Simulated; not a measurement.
# N8C4In4, PBE: a self-consistent calculation at fixed positions

Program: an electronic-structure code (development build), plane waves with its own PAW datasets. The cell is a known structure type with other elements put in, at an estimated volume. It was generated, and needn't be a real material.

## Input

Lengths are in Å, energies in eV and positions fractional. Keys for the starting density, mixing and convergence are left out.

```yaml
crystal:
  lattice:
    - [5.394548, 0.0, 0.0]
    - [0.0, 6.621069, 0.0]
    - [0.0, 0.0, 5.101044]
  atoms:
    - { symbol: "N", position: [0.04855, 0.09562, 0.3472] }
    - { symbol: "N", position: [0.95145, 0.90438, 0.8472] }
    - { symbol: "N", position: [0.45145, 0.59562, 0.8472] }
    - { symbol: "N", position: [0.54855, 0.40438, 0.3472] }
    - { symbol: "N", position: [0.10859, 0.65527, 0.4102] }
    - { symbol: "N", position: [0.89141, 0.34473, 0.9102] }
    - { symbol: "N", position: [0.39141, 0.15527, 0.9102] }
    - { symbol: "N", position: [0.60859, 0.84473, 0.4102] }
    - { symbol: C, position: [0.0693, 0.1249, 0.0] }
    - { symbol: C, position: [0.9307, 0.8751, 0.5] }
    - { symbol: C, position: [0.4307, 0.6249, 0.5] }
    - { symbol: C, position: [0.5693, 0.3751, 0.0] }
    - { symbol: In, position: [0.08448, 0.62255, 0.9866] }
    - { symbol: In, position: [0.91552, 0.37745, 0.4866] }
    - { symbol: In, position: [0.41552, 0.12255, 0.4866] }
    - { symbol: In, position: [0.58448, 0.87745, 0.9866] }
kpoints:
  mp_grid: { grid: [4, 3, 4], shift: [0.5, 0.5, 0.0] }
magnetization:
  spin_polarized: false
scf:
  occupations: { method: fermi_dirac }
  lower_state_search: "off"
hamiltonian:
  pseudopotentials: { kind: paw }
  xc: pbe
basis:
  ecutwfc: 420
```

## Result

- Free energy: -26443.8090 eV per cell, -1652.7381 eV per atom (its zero depends on the PAW datasets)
- Energy extrapolated to zero smearing: -26443.6853 eV per cell
- Valence electrons: 108
- k-points at the start of the run: 12
- Spin: not polarised

Electrons near each atom are the smooth valence density's integral over a sphere (radii in Å: N 1.02, C 1.06, In 1.40). The spheres may overlap, only waves up to 11 Å⁻¹ are summed, and the values aren't ionic charges.

| Atom | Electrons |
|---|---|
| N 1 | 4.83 |
| N 2 | 4.83 |
| N 3 | 4.83 |
| N 4 | 4.83 |
| N 5 | 4.78 |
| N 6 | 4.78 |
| N 7 | 4.78 |
| N 8 | 4.78 |
| C 9 | 3.47 |
| C 10 | 3.47 |
| C 11 | 3.47 |
| C 12 | 3.47 |
| In 13 | 11.83 |
| In 14 | 11.83 |
| In 15 | 11.83 |
| In 16 | 11.83 |

Long-wave Fourier components of the smooth valence density, as its integral over the cell times exp(-iG·r), in electrons:

| h k l | d, Å | Re | Im |
|---|---|---|---|
| 1 1 0 | 4.182 | -10.5 | 0.00 |
| 1 -1 0 | 4.182 | -10.5 | 0.00 |
| 0 1 1 | 4.041 | -2.48 | 11.9 |
| 0 1 -1 | 4.041 | 2.48 | 11.9 |
| 0 2 0 | 3.311 | 0.79 | 0.00 |
| 1 1 1 | 3.234 | -1.21 | 6.62 |
| 1 1 -1 | 3.234 | 1.21 | 6.62 |
| 1 -1 1 | 3.234 | -1.21 | 6.62 |
| 1 -1 -1 | 3.234 | 1.21 | 6.62 |
| 1 2 0 | 2.822 | -29.0 | 0.00 |
| 1 -2 0 | 2.822 | 29.0 | 0.00 |
| 2 0 0 | 2.697 | 30.7 | 0.00 |
| 0 0 2 | 2.550 | 33.3 | 25.8 |
| 2 1 0 | 2.498 | 17.4 | 0.00 |

This state isn't known to be the ground state.
